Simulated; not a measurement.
# Rb2, PBE: a self-consistent calculation at fixed positions

Program: an electronic-structure code (development build), plane waves with its own PAW datasets. The cell is a known structure type with other elements put in, at an estimated volume. It was generated, and needn't be a real material.

## Input

Lengths are in Å, energies in eV and positions fractional. Keys for the starting density, mixing and convergence are left out.

```yaml
crystal:
  lattice:
    - [3.633492, 0.0, 0.0]
    - [1.81674, 3.1467, 0.0]
    - [0.0, 0.0, 6.852158]
  atoms:
    - { symbol: Rb, position: [0.66666, 0.66667, 0.25] }
    - { symbol: Rb, position: [0.33333, 0.33333, 0.75] }
kpoints:
  mp_grid: { grid: [6, 6, 3], shift: [0.0, 0.0, 0.0] }
magnetization:
  spin_polarized: false
scf:
  occupations: { method: methfessel_paxton, width: 0.0578 }
  lower_state_search: "off"
hamiltonian:
  pseudopotentials: { kind: paw }
  xc: pbe
basis:
  ecutwfc: 420
```

## Result

- Free energy: -6532.8384 eV per cell, -3266.4192 eV per atom (its zero depends on the PAW datasets)
- Energy extrapolated to zero smearing: -6532.8371 eV per cell
- Valence electrons: 18
- k-points at the start of the run: 14
- Spin: not polarised

Electrons near each atom are the smooth valence density's integral over a sphere (radii in Å: Rb 1.40). The spheres may overlap, only waves up to 11 Å⁻¹ are summed, and the values aren't ionic charges.

| Atom | Electrons |
|---|---|
| Rb 1 | 7.51 |
| Rb 2 | 7.51 |

Long-wave Fourier components of the smooth valence density, as its integral over the cell times exp(-iG·r), in electrons:

| h k l | d, Å | Re | Im |
|---|---|---|---|
| 0 0 2 | 3.426 | -9.46 | 0.00 |
| 1 0 0 | 3.147 | -4.32 | 0.00 |
| 1 1 0 | 3.147 | -4.32 | 0.00 |
| 0 1 0 | 3.147 | -4.32 | 0.00 |
| 0 1 1 | 2.860 | 6.71 | 0.00 |
| 0 1 -1 | 2.860 | -6.71 | 0.00 |
| 1 0 1 | 2.860 | 6.71 | 0.00 |
| 1 0 -1 | 2.860 | -6.71 | 0.00 |
| 1 1 1 | 2.860 | -6.71 | 0.00 |
| 1 1 -1 | 2.860 | 6.71 | 0.00 |
| 0 1 2 | 2.317 | 2.72 | 0.00 |
| 0 1 -2 | 2.317 | 2.72 | 0.00 |
| 1 0 2 | 2.317 | 2.72 | 0.00 |
| 1 0 -2 | 2.317 | 2.72 | 0.00 |

This state isn't known to be the ground state.
